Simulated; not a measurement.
# Ag12As4, a composed functional: a self-consistent calculation at fixed positions

Program: an electronic-structure code (development build), plane waves with its own PAW datasets. The cell is a known structure type with other elements put in, at an estimated volume. It was generated, and needn't be a real material.

## Input

Lengths are in Å, energies in eV and positions fractional. Keys for the starting density, mixing and convergence are left out.

```yaml
crystal:
  lattice:
    - [6.556924, 0.0, 0.0]
    - [0.0, 8.175565, 0.0]
    - [0.0, 0.0, 5.672931]
  atoms:
    - { symbol: Ag, position: [0.0264, 0.25, 0.87] }
    - { symbol: Ag, position: [0.4736, 0.75, 0.37] }
    - { symbol: Ag, position: [0.5264, 0.25, 0.63] }
    - { symbol: Ag, position: [0.9736, 0.75, 0.13] }
    - { symbol: As, position: [0.8834, 0.25, 0.455] }
    - { symbol: As, position: [0.6166, 0.75, 0.955] }
    - { symbol: As, position: [0.3834, 0.25, 0.045] }
    - { symbol: As, position: [0.1166, 0.75, 0.545] }
    - { symbol: Ag, position: [0.1763, 0.0636, 0.3373] }
    - { symbol: Ag, position: [0.3237, 0.9364, 0.8373] }
    - { symbol: Ag, position: [0.6763, 0.4364, 0.1627] }
    - { symbol: Ag, position: [0.8237, 0.5636, 0.6627] }
    - { symbol: Ag, position: [0.8237, 0.9364, 0.6627] }
    - { symbol: Ag, position: [0.6763, 0.0636, 0.1627] }
    - { symbol: Ag, position: [0.3237, 0.5636, 0.8373] }
    - { symbol: Ag, position: [0.1763, 0.4364, 0.3373] }
kpoints:
  mp_grid: { grid: [3, 3, 3], shift: [0.0, 0.5, 0.0] }
magnetization:
  spin_polarized: false
scf:
  occupations: { method: fermi_dirac }
  lower_state_search: "off"
hamiltonian:
  pseudopotentials: { kind: paw }
  xc: { exchange: { b88: 0.3, rpw86: 0.7 }, correlation: vwn5 }
basis:
  ecutwfc: 420
```

## Result

- Free energy: -111856.6640 eV per cell, -6991.0415 eV per atom (its zero depends on the PAW datasets)
- Energy extrapolated to zero smearing: -111856.5823 eV per cell
- Valence electrons: 288
- k-points at the start of the run: 8
- Spin: not polarised

Electrons near each atom are the smooth valence density's integral over a sphere (radii in Å: Ag 1.40, As 1.40). The spheres may overlap, only waves up to 11 Å⁻¹ are summed, and the values aren't ionic charges.

| Atom | Electrons |
|---|---|
| Ag 1 | 18.10 |
| Ag 2 | 18.10 |
| Ag 3 | 18.10 |
| Ag 4 | 18.10 |
| As 5 | 14.34 |
| As 6 | 14.34 |
| As 7 | 14.34 |
| As 8 | 14.34 |
| Ag 9 | 18.10 |
| Ag 10 | 18.10 |
| Ag 11 | 18.10 |
| Ag 12 | 18.10 |
| Ag 13 | 18.10 |
| Ag 14 | 18.10 |
| Ag 15 | 18.10 |
| Ag 16 | 18.10 |

Long-wave Fourier components of the smooth valence density, as its integral over the cell times exp(-iG·r), in electrons:

| h k l | d, Å | Re | Im |
|---|---|---|---|
| 0 1 1 | 4.661 | -9.79 | 0.00 |
| 0 1 -1 | 4.661 | 9.79 | 0.00 |
| 1 0 1 | 4.290 | -21.7 | 0.00 |
| 1 0 -1 | 4.290 | -21.7 | 0.00 |
| 0 2 0 | 4.088 | -23.9 | 0.00 |
| 1 1 1 | 3.799 | -15.0 | 0.00 |
| 1 1 -1 | 3.799 | -15.0 | 0.00 |
| 1 -1 1 | 3.799 | 15.0 | 0.00 |
| 1 -1 -1 | 3.799 | 15.0 | 0.00 |
| 2 0 0 | 3.279 | -9.26 | 0.00 |
| 2 1 0 | 3.043 | -7.99 | 0.00 |
| 2 -1 0 | 3.043 | 7.99 | 0.00 |
| 1 2 1 | 2.959 | -21.5 | 0.00 |
| 1 2 -1 | 2.959 | -21.5 | 0.00 |

This state isn't known to be the ground state.
